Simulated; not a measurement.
# N2H12B2, BLYP: a self-consistent calculation at fixed positions

Program: an electronic-structure code (development build), plane waves with its own PAW datasets. The cell matches entry 4116439 of the Crystallography Open Database, at 1.001 times its volume per atom.

## Input

Lengths are in Å, energies in eV and positions fractional. Keys for the starting density, mixing and convergence are left out.

```yaml
crystal:
  lattice:
    - [5.397283, 0.0, 0.0]
    - [0.0, 4.889068, 0.0]
    - [0.0, 0.0, 4.98811]
  atoms:
    - { symbol: "N", position: [0.0, 0.235, 0.314] }
    - { symbol: "N", position: [0.5, 0.765, 0.814] }
    - { symbol: H, position: [0.0, 0.453, 0.341] }
    - { symbol: H, position: [0.5, 0.547, 0.841] }
    - { symbol: H, position: [0.14, 0.148, 0.397] }
    - { symbol: H, position: [0.36, 0.852, 0.897] }
    - { symbol: H, position: [0.86, 0.148, 0.397] }
    - { symbol: H, position: [0.64, 0.852, 0.897] }
    - { symbol: B, position: [0.0, 0.185, 0.0] }
    - { symbol: B, position: [0.5, 0.815, 0.5] }
    - { symbol: H, position: [0.0, 0.957, 0.94] }
    - { symbol: H, position: [0.5, 0.043, 0.44] }
    - { symbol: H, position: [0.185, 0.264, 0.9] }
    - { symbol: H, position: [0.315, 0.736, 0.4] }
    - { symbol: H, position: [0.815, 0.264, 0.9] }
    - { symbol: H, position: [0.685, 0.736, 0.4] }
kpoints:
  mp_grid: { grid: [4, 4, 4], shift: [0.5, 0.0, 0.0] }
magnetization:
  spin_polarized: false
scf:
  occupations: { method: gaussian, width: 0.0629 }
  lower_state_search: "off"
hamiltonian:
  pseudopotentials: { kind: paw }
  xc: blyp
basis:
  ecutwfc: 420
```

## Result

- Free energy: -1277.6343 eV per cell, -79.8521 eV per atom (its zero depends on the PAW datasets)
- Energy extrapolated to zero smearing: -1277.6343 eV per cell
- Valence electrons: 28
- k-points at the start of the run: 18
- Spin: not polarised

Electrons near each atom are the smooth valence density's integral over a sphere (radii in Å: N 1.02, H 0.66, B 1.15). The spheres may overlap, only waves up to 11 Å⁻¹ are summed, and the values aren't ionic charges.

| Atom | Electrons |
|---|---|
| N 1 | 5.66 |
| N 2 | 5.66 |
| H 3 | 0.85 |
| H 4 | 0.85 |
| H 5 | 1.07 |
| H 6 | 1.07 |
| H 7 | 1.07 |
| H 8 | 1.07 |
| B 9 | 3.85 |
| B 10 | 3.85 |
| H 11 | 0.85 |
| H 12 | 0.85 |
| H 13 | 0.82 |
| H 14 | 0.82 |
| H 15 | 0.82 |
| H 16 | 0.82 |

Long-wave Fourier components of the smooth valence density, as its integral over the cell times exp(-iG·r), in electrons:

| h k l | d, Å | Re | Im |
|---|---|---|---|
| 0 1 0 | 4.889 | 4.39 | 0.00 |
| 1 0 1 | 3.663 | 1.25 | -7.67 |
| 1 0 -1 | 3.663 | 1.25 | 7.67 |
| 1 1 0 | 3.623 | 0.00 | -13.6 |
| 1 -1 0 | 3.623 | 0.00 | 13.6 |
| 0 1 1 | 3.492 | -6.66 | -0.58 |
| 0 1 -1 | 3.492 | 6.66 | -0.58 |
| 1 1 1 | 2.932 | 1.99 | 0.16 |
| 1 1 -1 | 2.932 | 1.99 | -0.16 |
| 1 -1 1 | 2.932 | 1.99 | 0.16 |
| 1 -1 -1 | 2.932 | 1.99 | -0.16 |
| 2 0 0 | 2.699 | 8.80 | 0.00 |
| 0 0 2 | 2.494 | 0.09 | 10.4 |
| 0 2 0 | 2.445 | -8.09 | 0.00 |

This state isn't known to be the ground state.
